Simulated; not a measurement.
# Mo2Co6, PBE: a self-consistent calculation at fixed positions

Program: an electronic-structure code (development build), plane waves with its own PAW datasets. The cell is strained, with displaced atoms. It was generated, and needn't be a real material.

## Input

Lengths are in Å, energies in eV and positions fractional. Keys for the starting density, mixing and convergence are left out.

```yaml
crystal:
  lattice:
    - [4.960218, 0.012388, 0.071714]
    - [-2.46938, 4.394856, -3.0e-06]
    - [0.057552, 0.033225, 3.922794]
  atoms:
    - { symbol: Mo, position: [0.332188, 0.68654, 0.228189], spin: 2, spin_axis: [0.9982, -0.0535, 0.02726] }
    - { symbol: Mo, position: [0.67336, 0.329014, 0.763396], spin: 2, spin_axis: [0.01298, 0.98374, -0.17914] }
    - { symbol: Co, position: [0.818526, 0.638372, 0.280026], spin: 3, spin_axis: [-0.26918, 0.6904, -0.67148] }
    - { symbol: Co, position: [0.148157, 0.837967, 0.73986], spin: 3, spin_axis: [-0.78718, -0.50151, -0.35893] }
    - { symbol: Co, position: [0.344549, 0.165841, 0.204402], spin: 3, spin_axis: [0.40875, 0.27251, -0.87101] }
    - { symbol: Co, position: [0.157061, 0.326054, 0.775261], spin: 3, spin_axis: [-0.85428, -0.04272, 0.51806] }
    - { symbol: Co, position: [0.828537, 0.15806, 0.238033], spin: 3, spin_axis: [-0.85376, 0.46423, -0.23575] }
    - { symbol: Co, position: [0.646371, 0.814449, 0.734248], spin: 3, spin_axis: [-0.06813, -0.94436, -0.32178] }
kpoints:
  mp_grid: { grid: [4, 4, 5], shift: [0.5, 0.0, 0.5] }
magnetization:
  noncollinear: true
  spin_orbit: false
scf:
  occupations: { method: fermi_dirac, width: 0.0214 }
hamiltonian:
  pseudopotentials: { kind: paw }
  xc: pbe
basis:
  ecutwfc: 420
```

## Result

- Free energy: -40667.7085 eV per cell, -5083.4636 eV per atom (its zero depends on the PAW datasets)
- Energy extrapolated to zero smearing: -40667.7054 eV per cell
- Valence electrons: 130
- k-points at the start of the run: 80
- Spin: spinor wavefunctions
- Total spin moment of the cell: about (-1.6, -0.2, -0.8) μB

Electrons near each atom are the smooth valence density's integral over a sphere (radii in Å: Mo 1.40, Co 1.39). The spheres may overlap, only waves up to 11 Å⁻¹ are summed, and the values aren't ionic charges. The spin moments are the program's own, under a smooth weight round each atom that overlaps its neighbours', so an atom can show some of a neighbour's spin and they needn't add up to the total.

| Atom | Electrons | Spin moment (x, y, z), μB |
|---|---|---|
| Mo 1 | 13.30 | 0.10, 0.01, 0.05 |
| Mo 2 | 13.45 | 0.09, 0.01, 0.05 |
| Co 3 | 17.60 | -0.29, -0.03, -0.15 |
| Co 4 | 17.50 | -0.30, -0.03, -0.15 |
| Co 5 | 17.66 | -0.25, -0.03, -0.12 |
| Co 6 | 17.51 | -0.36, -0.04, -0.18 |
| Co 7 | 17.57 | -0.32, -0.03, -0.16 |
| Co 8 | 17.56 | -0.31, -0.03, -0.16 |

Long-wave Fourier components of the smooth valence density, as its integral over the cell times exp(-iG·r), in electrons:

| h k l | d, Å | Re | Im |
|---|---|---|---|
| 0 1 0 | 4.401 | 3.65 | -0.36 |
| 1 0 0 | 4.329 | 2.85 | 1.93 |
| 1 -1 0 | 4.312 | 2.35 | -2.05 |
| 0 0 1 | 3.921 | 4.51 | 0.65 |
| 1 0 1 | 2.956 | 7.45 | -3.99 |
| 0 1 1 | 2.952 | -7.68 | -8.73 |
| 1 -1 1 | 2.926 | -9.10 | 4.90 |
| 0 1 -1 | 2.904 | 10.3 | -8.94 |
| 1 -1 -1 | 2.876 | 8.65 | -1.99 |
| 1 0 -1 | 2.859 | -11.4 | -9.06 |
| 1 1 0 | 2.530 | -9.52 | -5.21 |
| 1 -2 0 | 2.520 | -9.99 | 1.05 |
| 2 -1 0 | 2.479 | -9.81 | -1.77 |
| 0 2 0 | 2.200 | -35.1 | -2.85 |

This state isn't known to be the ground state.
